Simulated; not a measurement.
# Tm4Si2Ba2, PBE: a self-consistent calculation at fixed positions

Program: an electronic-structure code (development build), plane waves with its own PAW datasets. The cell is disordered. It was generated, and needn't be a real material.

## Input

Lengths are in Å, energies in eV and positions fractional. Keys for the starting density, mixing and convergence are left out.

```yaml
crystal:
  lattice:
    - [5.299518, 0.798211, -1.157539]
    - [0.006893, 7.697662, 0.732163]
    - [1.004645, -0.525203, 6.414617]
  atoms:
    - { symbol: Tm, position: [0.47417, 0.850937, 0.624103] }
    - { symbol: Tm, position: [0.060597, 0.699911, 0.299135] }
    - { symbol: Tm, position: [0.481168, 0.404969, 0.549634] }
    - { symbol: Tm, position: [0.936167, 0.089348, 0.554084] }
    - { symbol: Si, position: [0.076701, 0.931752, 0.949834] }
    - { symbol: Si, position: [0.144469, 0.281459, 0.23881] }
    - { symbol: Ba, position: [0.571696, 0.017919, 0.115917] }
    - { symbol: Ba, position: [0.980943, 0.568562, 0.803483] }
kpoints:
  mp_grid: { grid: [4, 3, 3], shift: [0.0, 0.0, 0.5] }
magnetization:
  spin_polarized: false
scf:
  occupations: { method: fermi_dirac }
  lower_state_search: "off"
hamiltonian:
  pseudopotentials: { kind: paw }
  xc: pbe
basis:
  ecutwfc: 420
```

## Result

- Free energy: -64814.3307 eV per cell, -8101.7913 eV per atom (its zero depends on the PAW datasets)
- Energy extrapolated to zero smearing: -64813.5915 eV per cell
- Valence electrons: 120
- k-points at the start of the run: 19
- Spin: not polarised

Electrons near each atom are the smooth valence density's integral over a sphere (radii in Å: Tm 1.40, Si 1.40, Ba 1.40). The spheres may overlap, only waves up to 11 Å⁻¹ are summed, and the values aren't ionic charges.

| Atom | Electrons |
|---|---|
| Tm 1 | 20.91 |
| Tm 2 | 20.90 |
| Tm 3 | 20.90 |
| Tm 4 | 20.94 |
| Si 5 | 3.20 |
| Si 6 | 3.01 |
| Ba 7 | 7.47 |
| Ba 8 | 7.44 |

Long-wave Fourier components of the smooth valence density, as its integral over the cell times exp(-iG·r), in electrons:

| h k l | d, Å | Re | Im |
|---|---|---|---|
| 0 1 0 | 7.669 | 9.63 | 14.8 |
| 0 0 1 | 6.496 | -49.0 | 8.02 |
| 1 0 0 | 5.425 | 2.31 | -5.01 |
| 0 1 1 | 5.012 | 5.93 | 10.6 |
| 0 1 -1 | 4.903 | -8.95 | -1.48 |
| 1 1 0 | 4.721 | 15.3 | 15.5 |
| 1 0 -1 | 4.322 | 15.9 | 21.8 |
| 1 -1 0 | 4.185 | -5.09 | 4.23 |
| 1 0 1 | 4.022 | 2.51 | -20.8 |
| 1 1 -1 | 3.912 | -52.2 | -4.14 |
| 0 2 0 | 3.834 | 2.10 | 4.38 |
| 1 1 1 | 3.732 | -1.81 | 3.48 |
| 1 -1 -1 | 3.633 | 3.28 | -19.6 |
| 1 -1 1 | 3.414 | -33.1 | -2.75 |

This state isn't known to be the ground state.
